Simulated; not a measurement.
# S8Cu4Cd2Ge2, r2SCAN: a self-consistent calculation at fixed positions

Program: an electronic-structure code (development build), plane waves with its own PAW datasets. The cell matches entry 2107119 of the Crystallography Open Database, at 0.988 times its volume per atom.

## Input

Lengths are in Å, energies in eV and positions fractional. Keys for the starting density, mixing and convergence are left out.

```yaml
crystal:
  lattice:
    - [7.660339, 0.0, 0.0]
    - [0.0, 6.528019, 0.0]
    - [0.0, 0.0, 6.273073]
  atoms:
    - { symbol: S, position: [0.226, 0.344, 0.359] }
    - { symbol: S, position: [0.274, 0.656, 0.859] }
    - { symbol: S, position: [0.774, 0.344, 0.359] }
    - { symbol: S, position: [0.726, 0.656, 0.859] }
    - { symbol: S, position: [0.0, 0.199, 0.838] }
    - { symbol: S, position: [0.5, 0.801, 0.338] }
    - { symbol: Cu, position: [0.252, 0.324, 0.0] }
    - { symbol: Cu, position: [0.248, 0.676, 0.5] }
    - { symbol: Cu, position: [0.748, 0.324, 0.0] }
    - { symbol: Cu, position: [0.752, 0.676, 0.5] }
    - { symbol: S, position: [0.0, 0.851, 0.394] }
    - { symbol: S, position: [0.5, 0.149, 0.894] }
    - { symbol: Cd, position: [0.0, 0.848, 0.995] }
    - { symbol: Cd, position: [0.5, 0.152, 0.495] }
    - { symbol: Ge, position: [0.0, 0.179, 0.49] }
    - { symbol: Ge, position: [0.5, 0.821, 0.99] }
kpoints:
  mp_grid: { grid: [3, 3, 3], shift: [0.0, 0.5, 0.5] }
magnetization:
  spin_polarized: false
scf:
  occupations: { method: fermi_dirac, width: 0.0102 }
  lower_state_search: "off"
hamiltonian:
  pseudopotentials: { kind: paw }
  xc: r2scan
basis:
  ecutwfc: 500
```

## Result

- Free energy: -58921.8311 eV per cell, -3682.6144 eV per atom (its zero depends on the PAW datasets)
- Energy extrapolated to zero smearing: -58921.8311 eV per cell
- Valence electrons: 192
- k-points at the start of the run: 8
- Spin: not polarised

Electrons near each atom are the smooth valence density's integral over a sphere (radii in Å: S 1.32, Cu 1.40, Cd 1.40, Ge 1.40). The spheres may overlap, only waves up to 11 Å⁻¹ are summed, and the values aren't ionic charges.

| Atom | Electrons |
|---|---|
| S 1 | 5.51 |
| S 2 | 5.51 |
| S 3 | 5.51 |
| S 4 | 5.51 |
| S 5 | 5.53 |
| S 6 | 5.53 |
| Cu 7 | 18.75 |
| Cu 8 | 18.75 |
| Cu 9 | 18.75 |
| Cu 10 | 18.75 |
| S 11 | 5.51 |
| S 12 | 5.51 |
| Cd 13 | 18.76 |
| Cd 14 | 18.76 |
| Ge 15 | 13.50 |
| Ge 16 | 13.50 |

Long-wave Fourier components of the smooth valence density, as its integral over the cell times exp(-iG·r), in electrons:

| h k l | d, Å | Re | Im |
|---|---|---|---|
| 0 1 0 | 6.528 | -2.28 | 0.00 |
| 1 1 0 | 4.969 | 0.00 | 3.61 |
| 1 -1 0 | 4.969 | 0.00 | -3.61 |
| 1 0 1 | 4.853 | 5.39 | -0.41 |
| 1 0 -1 | 4.853 | 5.39 | 0.41 |
| 0 1 1 | 4.523 | -1.96 | -13.0 |
| 0 1 -1 | 4.523 | 1.96 | -13.0 |
| 1 1 1 | 3.895 | 7.47 | 0.26 |
| 1 1 -1 | 3.895 | 7.47 | -0.26 |
| 1 -1 1 | 3.895 | 7.47 | 0.26 |
| 1 -1 -1 | 3.895 | 7.47 | -0.26 |
| 2 0 0 | 3.830 | -11.2 | 0.00 |
| 2 1 0 | 3.304 | 64.4 | 0.00 |
| 2 -1 0 | 3.304 | 64.4 | 0.00 |

This state isn't known to be the ground state.
